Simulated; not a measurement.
# Ti2Pb2O6, r2SCAN: a self-consistent calculation at fixed positions

Program: an electronic-structure code (development build), plane waves with its own PAW datasets. The cell matches entry 1525905 of the Crystallography Open Database, at 0.990 times its volume per atom.

## Input

Lengths are in Å, energies in eV and positions fractional. Keys for the starting density, mixing and convergence are left out.

```yaml
crystal:
  lattice:
    - [3.88699545, 3.88699545, 0.0]
    - [3.88699545, -3.88699545, 0.0]
    - [0.0, 0.0, 4.13684127]
  atoms:
    - { symbol: Ti, position: [0.0, 0.0, 0.0337] }
    - { symbol: Ti, position: [0.5, 0.5, 0.0337] }
    - { symbol: Pb, position: [0.0, 0.5, 0.5] }
    - { symbol: Pb, position: [0.5, 0.0, 0.5] }
    - { symbol: O, position: [0.0, 0.0, 0.6088] }
    - { symbol: O, position: [0.5, 0.5, 0.6088] }
    - { symbol: O, position: [0.25, 0.25, 0.1123] }
    - { symbol: O, position: [0.75, 0.75, 0.1123] }
    - { symbol: O, position: [0.25, 0.75, 0.1123] }
    - { symbol: O, position: [0.75, 0.25, 0.1123] }
kpoints:
  mp_grid: { grid: [4, 4, 4], shift: [0.5, 0.5, 0.0] }
magnetization:
  spin_polarized: true
scf:
  occupations: { method: fermi_dirac }
hamiltonian:
  pseudopotentials: { kind: paw }
  xc: r2scan
basis:
  ecutwfc: 500
```

## Result

- Free energy: -32271.7581 eV per cell, -3227.1758 eV per atom (its zero depends on the PAW datasets)
- Energy extrapolated to zero smearing: -32271.7581 eV per cell
- Valence electrons: 88
- k-points at the start of the run: 9
- Spin: collinear, with every site's spin moment under 0.01 μB

Electrons near each atom are the smooth valence density's integral over a sphere (radii in Å: Ti 1.40, Pb 1.40, O 0.95). The spheres may overlap, only waves up to 11 Å⁻¹ are summed, and the values aren't ionic charges.

| Atom | Electrons |
|---|---|
| Ti 1 | 12.06 |
| Ti 2 | 12.06 |
| Pb 3 | 11.83 |
| Pb 4 | 11.83 |
| O 5 | 5.74 |
| O 6 | 5.74 |
| O 7 | 5.75 |
| O 8 | 5.75 |
| O 9 | 5.75 |
| O 10 | 5.75 |

Long-wave Fourier components of the smooth valence density, as its integral over the cell times exp(-iG·r), in electrons:

| h k l | d, Å | Re | Im |
|---|---|---|---|
| 0 0 1 | 4.137 | 5.72 | -10.5 |
| 1 1 0 | 3.887 | 8.65 | 0.00 |
| 1 -1 0 | 3.887 | 8.65 | 0.00 |
| 1 1 1 | 2.833 | 20.7 | 2.60 |
| 1 1 -1 | 2.833 | 20.7 | -2.60 |
| 1 -1 1 | 2.833 | 20.7 | 2.60 |
| 1 -1 -1 | 2.833 | 20.7 | -2.60 |
| 0 2 0 | 2.748 | 18.3 | 0.00 |
| 2 0 0 | 2.748 | 18.3 | 0.00 |
| 0 2 1 | 2.289 | -16.4 | 11.7 |
| 0 2 -1 | 2.289 | -16.4 | -11.7 |
| 2 0 1 | 2.289 | -16.4 | 11.7 |
| 2 0 -1 | 2.289 | -16.4 | -11.7 |
| 0 0 2 | 2.068 | 21.4 | -23.1 |

This state isn't known to be the ground state.
